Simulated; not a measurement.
# Br3Li2O4H8, PBE: a self-consistent calculation at fixed positions

Program: an electronic-structure code (development build), plane waves with its own PAW datasets. The cell is a crystal's, with a point defect. It was generated, and needn't be a real material.

## Input

Lengths are in Å, energies in eV and positions fractional. Keys for the starting density, mixing and convergence are left out.

```yaml
crystal:
  lattice:
    - [5.433142, -0.033323, -0.024375]
    - [2.675781, 5.896332, -0.082136]
    - [0.865485, 2.682294, 5.841254]
  atoms:
    - { symbol: Br, position: [0.267936, 0.126328, 0.217469] }
    - { symbol: Br, position: [0.73825, 0.884855, 0.78381] }
    - { symbol: Li, position: [0.317895, 0.350753, 0.49002] }
    - { symbol: Li, position: [0.69957, 0.615263, 0.514572] }
    - { symbol: O, position: [0.980682, 0.731347, 0.292481] }
    - { symbol: O, position: [0.013399, 0.279185, 0.692116] }
    - { symbol: O, position: [0.614279, 0.480788, 0.281479] }
    - { symbol: O, position: [0.388109, 0.518341, 0.710365] }
    - { symbol: H, position: [0.988534, 0.867211, 0.315642] }
    - { symbol: H, position: [0.014304, 0.129043, 0.695124] }
    - { symbol: H, position: [0.809255, 0.375371, 0.296986] }
    - { symbol: H, position: [0.173627, 0.648358, 0.675082] }
    - { symbol: H, position: [0.578379, 0.626269, 0.135626] }
    - { symbol: H, position: [0.41401, 0.371416, 0.874597] }
    - { symbol: H, position: [0.966185, 0.780209, 0.133896] }
    - { symbol: H, position: [0.033851, 0.216469, 0.884077] }
    - { symbol: Br, position: [0.698791, 0.3353, 0.059216] }
kpoints:
  mp_grid: { grid: [4, 4, 3], shift: [0.0, 0.0, 0.5] }
magnetization:
  spin_polarized: false
scf:
  occupations: { method: fermi_dirac }
  lower_state_search: "off"
hamiltonian:
  pseudopotentials: { kind: paw }
  xc: pbe
basis:
  ecutwfc: 420
```

## Result

- Free energy: -11157.6826 eV per cell, -656.3343 eV per atom (its zero depends on the PAW datasets)
- Energy extrapolated to zero smearing: -11157.6119 eV per cell
- Valence electrons: 59
- k-points at the start of the run: 26
- Spin: not polarised

Electrons near each atom are the smooth valence density's integral over a sphere (radii in Å: Br 1.40, Li 1.40, O 0.95, H 0.66). The spheres may overlap, only waves up to 11 Å⁻¹ are summed, and the values aren't ionic charges.

| Atom | Electrons |
|---|---|
| Br 1 | 6.13 |
| Br 2 | 6.09 |
| Li 3 | 2.79 |
| Li 4 | 2.88 |
| O 5 | 6.03 |
| O 6 | 5.90 |
| O 7 | 6.04 |
| O 8 | 5.83 |
| H 9 | 1.04 |
| H 10 | 1.07 |
| H 11 | 1.01 |
| H 12 | 0.76 |
| H 13 | 1.01 |
| H 14 | 0.85 |
| H 15 | 1.11 |
| H 16 | 0.72 |
| Br 17 | 6.45 |

Long-wave Fourier components of the smooth valence density, as its integral over the cell times exp(-iG·r), in electrons:

| h k l | d, Å | Re | Im |
|---|---|---|---|
| 0 0 1 | 5.877 | -2.34 | -2.16 |
| 0 1 0 | 5.401 | -11.4 | -5.11 |
| 0 1 1 | 5.158 | 6.56 | -2.82 |
| 1 0 0 | 4.954 | 0.56 | 5.09 |
| 1 1 0 | 4.683 | 3.20 | -0.64 |
| 1 1 1 | 4.360 | 1.08 | -1.86 |
| 1 0 -1 | 3.892 | -3.91 | 3.46 |
| 1 0 1 | 3.691 | 0.63 | 4.03 |
| 0 1 -1 | 3.354 | 0.90 | -2.75 |
| 1 1 -1 | 3.219 | 3.04 | 0.63 |
| 0 1 2 | 3.181 | -5.22 | -0.72 |
| 1 2 1 | 3.156 | -0.39 | -1.71 |
| 1 -1 -1 | 3.100 | 17.4 | -2.33 |
| 1 -1 0 | 3.094 | 12.2 | -2.87 |

This state isn't known to be the ground state.
